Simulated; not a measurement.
# Ag2Se4Al2, PBEsol: a self-consistent calculation at fixed positions

Program: an electronic-structure code (development build), plane waves with its own PAW datasets. The cell is disordered. It was generated, and needn't be a real material.

## Input

Lengths are in Å, energies in eV and positions fractional. Keys for the starting density, mixing and convergence are left out.

```yaml
crystal:
  lattice:
    - [6.327984, -1.566997, 0.238966]
    - [0.991233, 5.112413, 0.207821]
    - [-0.099161, -0.411322, 5.849987]
  atoms:
    - { symbol: Ag, position: [0.98479, 0.735742, 0.792765] }
    - { symbol: Ag, position: [0.662418, 0.262375, 0.9618] }
    - { symbol: Se, position: [0.73305, 0.814036, 0.264367] }
    - { symbol: Se, position: [0.138218, 0.624758, 0.269464] }
    - { symbol: Se, position: [0.487718, 0.386514, 0.43701] }
    - { symbol: Se, position: [0.199966, 0.253473, 0.905413] }
    - { symbol: Al, position: [0.930543, 0.22386, 0.527274] }
    - { symbol: Al, position: [0.421105, 0.889039, 0.628091] }
kpoints:
  mp_grid: { grid: [3, 4, 3], shift: [0.0, 0.0, 0.0] }
magnetization:
  spin_polarized: false
scf:
  occupations: { method: fermi_dirac }
  lower_state_search: "off"
hamiltonian:
  pseudopotentials: { kind: paw }
  xc: pbesol
basis:
  ecutwfc: 420
```

## Result

- Free energy: -37788.2372 eV per cell, -4723.5296 eV per atom (its zero depends on the PAW datasets)
- Energy extrapolated to zero smearing: -37788.1629 eV per cell
- Valence electrons: 108
- k-points at the start of the run: 19
- Spin: not polarised

Electrons near each atom are the smooth valence density's integral over a sphere (radii in Å: Ag 1.40, Se 1.40, Al 1.40). The spheres may overlap, only waves up to 11 Å⁻¹ are summed, and the values aren't ionic charges.

| Atom | Electrons |
|---|---|
| Ag 1 | 17.85 |
| Ag 2 | 17.81 |
| Se 3 | 14.74 |
| Se 4 | 14.72 |
| Se 5 | 14.76 |
| Se 6 | 14.76 |
| Al 7 | 1.60 |
| Al 8 | 1.61 |

Long-wave Fourier components of the smooth valence density, as the integral over the cell of the density times exp(-iG·r), in electrons:

| h k l | d, Å | Re | Im |
|---|---|---|---|
| 1 0 0 | 6.511 | 6.02 | 4.64 |
| 0 0 1 | 5.859 | 13.4 | -3.87 |
| 0 1 0 | 5.203 | -16.3 | -1.02 |
| 1 0 1 | 4.434 | 15.9 | 16.4 |
| 1 0 -1 | 4.280 | 4.93 | -8.84 |
| 1 -1 0 | 4.165 | 7.27 | -18.8 |
| 1 1 0 | 3.972 | -3.53 | 41.1 |
| 0 1 -1 | 3.950 | -6.13 | -21.3 |
| 0 1 1 | 3.833 | 20.1 | -8.41 |
| 1 -1 1 | 3.472 | 7.74 | -2.39 |
| 1 -1 -1 | 3.321 | -25.5 | -4.01 |
| 1 1 -1 | 3.290 | -10.8 | -2.89 |
| 1 1 1 | 3.285 | 1.06 | -0.64 |
| 2 0 0 | 3.256 | -3.26 | -27.0 |

This state isn't known to be the ground state.
